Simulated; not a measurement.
# HfCo2Sn, PBE: a self-consistent calculation at fixed positions

Program: an electronic-structure code (development build), plane waves with its own PAW datasets. The cell is a known structure type with other elements put in, then strained and with its atoms displaced. It was generated, and needn't be a real material.

## Input

Lengths are in Å, energies in eV and positions fractional. Keys for the starting density, mixing and convergence are left out.

```yaml
crystal:
  lattice:
    - [-0.047146, 3.17627, 3.145226]
    - [3.214849, -0.102413, 3.200494]
    - [3.109226, 3.125915, 0.00321]
  atoms:
    - { symbol: Hf, position: [0.500573, 0.503735, 0.48639] }
    - { symbol: Co, position: [0.252204, 0.248294, 0.252747] }
    - { symbol: Co, position: [0.75733, 0.77114, 0.763163] }
    - { symbol: Sn, position: [0.988198, 0.012939, 0.979038] }
kpoints:
  mp_grid: { grid: [5, 5, 5], shift: [0.0, 0.5, 0.0] }
magnetization:
  spin_polarized: false
scf:
  occupations: { method: fermi_dirac, width: 0.0684 }
  lower_state_search: "off"
hamiltonian:
  pseudopotentials: { kind: paw }
  xc: pbe
basis:
  ecutwfc: 420
```

## Result

- Free energy: -31998.8990 eV per cell, -7999.7248 eV per atom (its zero depends on the PAW datasets)
- Energy extrapolated to zero smearing: -31998.8612 eV per cell
- Valence electrons: 74
- k-points at the start of the run: 63
- Spin: not polarised

Electrons near each atom are the smooth valence density's integral over a sphere (radii in Å: Hf 1.40, Co 1.39, Sn 1.40). The spheres may overlap, only waves up to 11 Å⁻¹ are summed, and the values aren't ionic charges.

| Atom | Electrons |
|---|---|
| Hf 1 | 24.02 |
| Co 2 | 16.73 |
| Co 3 | 16.76 |
| Sn 4 | 12.44 |

Long-wave Fourier components of the smooth valence density, as the integral over the cell of the density times exp(-iG·r), in electrons:

| h k l | d, Å | Re | Im |
|---|---|---|---|
| 0 1 0 | 3.780 | -8.11 | -0.45 |
| 1 0 0 | 3.694 | -9.60 | 0.77 |
| 1 1 1 | 3.623 | -13.3 | 0.50 |
| 0 0 1 | 3.617 | -9.05 | -0.47 |
| 1 0 1 | 3.199 | 0.45 | 5.37 |
| 0 1 1 | 3.183 | 0.80 | 4.46 |
| 1 1 0 | 3.171 | 0.72 | 1.82 |
| 1 -1 0 | 2.312 | 41.7 | 1.91 |
| 0 1 -1 | 2.270 | 40.9 | -3.02 |
| 1 2 1 | 2.266 | 40.3 | -3.44 |
| 2 1 1 | 2.235 | 39.9 | -1.62 |
| 1 0 -1 | 2.226 | 40.3 | -1.12 |
| 1 1 2 | 2.204 | 39.1 | -0.49 |
| 1 -1 1 | 1.964 | -7.31 | 0.20 |

This state isn't known to be the ground state. Spin polarisation was switched off, and a magnetic state may lie much lower.
